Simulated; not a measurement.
# Mn2O6La2, LDA +U: a self-consistent calculation at fixed positions

Program: an electronic-structure code (development build), plane waves with its own PAW datasets. The cell is a known structure type with other elements put in, at an estimated volume. It was generated, and needn't be a real material.

## Input

Lengths are in Å, energies in eV and positions fractional. Keys for the starting density, mixing and convergence are left out.

```yaml
crystal:
  lattice:
    - [3.94087645, 0.0, 0.0]
    - [0.0, 3.94087645, 0.0]
    - [0.0, 0.0, 7.8817529]
  atoms:
    - { symbol: Mn, position: [0.0, 0.0, 0.0], spin: 4.0 }
    - { symbol: Mn, position: [0.0, 0.0, 0.5], spin: 4.0 }
    - { symbol: O, position: [0.5, 0.0, 0.0] }
    - { symbol: O, position: [0.5, 0.0, 0.5] }
    - { symbol: O, position: [0.0, 0.5, 0.0] }
    - { symbol: O, position: [0.0, 0.5, 0.5] }
    - { symbol: O, position: [0.0, 0.0, 0.25] }
    - { symbol: O, position: [0.0, 0.0, 0.75] }
    - { symbol: La, position: [0.5, 0.5, 0.25] }
    - { symbol: La, position: [0.5, 0.5, 0.75] }
kpoints:
  mp_grid: { grid: [5, 5, 3], shift: [0.5, 0.5, 0.5] }
magnetization:
  spin_polarized: true
scf:
  occupations: { method: fermi_dirac }
hamiltonian:
  pseudopotentials: { kind: paw }
  xc: lda
  hubbard:
    projectors: all-electron-ortho-atomic
    sites: [{ species: Mn, l: d, u_eff: 4.53 }]
basis:
  ecutwfc: 420
```

## Result

- Free energy: -23172.7557 eV per cell, -2317.2756 eV per atom (its zero depends on the PAW datasets)
- Energy extrapolated to zero smearing: -23172.7455 eV per cell
- Valence electrons: 88
- k-points at the start of the run: 12
- Spin: collinear
- Total spin moment of the cell: about 8.0 μB

Electrons near each atom are the smooth valence density's integral over a sphere (radii in Å: Mn 1.40, O 0.95, La 1.40). The spheres may overlap, only waves up to 11 Å⁻¹ are summed, and the values aren't ionic charges. The spin moments are the program's own, from other spheres that don't overlap.

| Atom | Electrons | Spin moment, μB |
|---|---|---|
| Mn 1 | 15.30 | 3.47 |
| Mn 2 | 15.30 | 3.47 |
| O 3 | 5.67 | -0.02 |
| O 4 | 5.67 | -0.02 |
| O 5 | 5.67 | -0.02 |
| O 6 | 5.67 | -0.02 |
| O 7 | 5.67 | -0.03 |
| O 8 | 5.67 | -0.03 |
| La 9 | 8.06 | 0.02 |
| La 10 | 8.06 | 0.02 |

Long-wave Fourier components of the smooth valence density, as its integral over the cell times exp(-iG·r), in electrons:

| h k l | d, Å | Re | Im |
|---|---|---|---|
| 0 0 2 | 3.941 | 22.2 | 0.00 |
| 0 1 0 | 3.941 | 22.1 | 0.00 |
| 1 0 0 | 3.941 | 22.1 | 0.00 |
| 0 1 2 | 2.787 | 18.0 | 0.00 |
| 0 1 -2 | 2.787 | 18.0 | 0.00 |
| 1 0 2 | 2.787 | 18.0 | 0.00 |
| 1 0 -2 | 2.787 | 18.0 | 0.00 |
| 1 1 0 | 2.787 | 18.0 | 0.00 |
| 1 -1 0 | 2.787 | 18.0 | 0.00 |
| 1 1 2 | 2.275 | -8.76 | 0.00 |
| 1 1 -2 | 2.275 | -8.76 | 0.00 |
| 1 -1 2 | 2.275 | -8.76 | 0.00 |
| 1 -1 -2 | 2.275 | -8.76 | 0.00 |
| 0 0 4 | 1.970 | 35.0 | 0.00 |

This state isn't known to be the ground state.
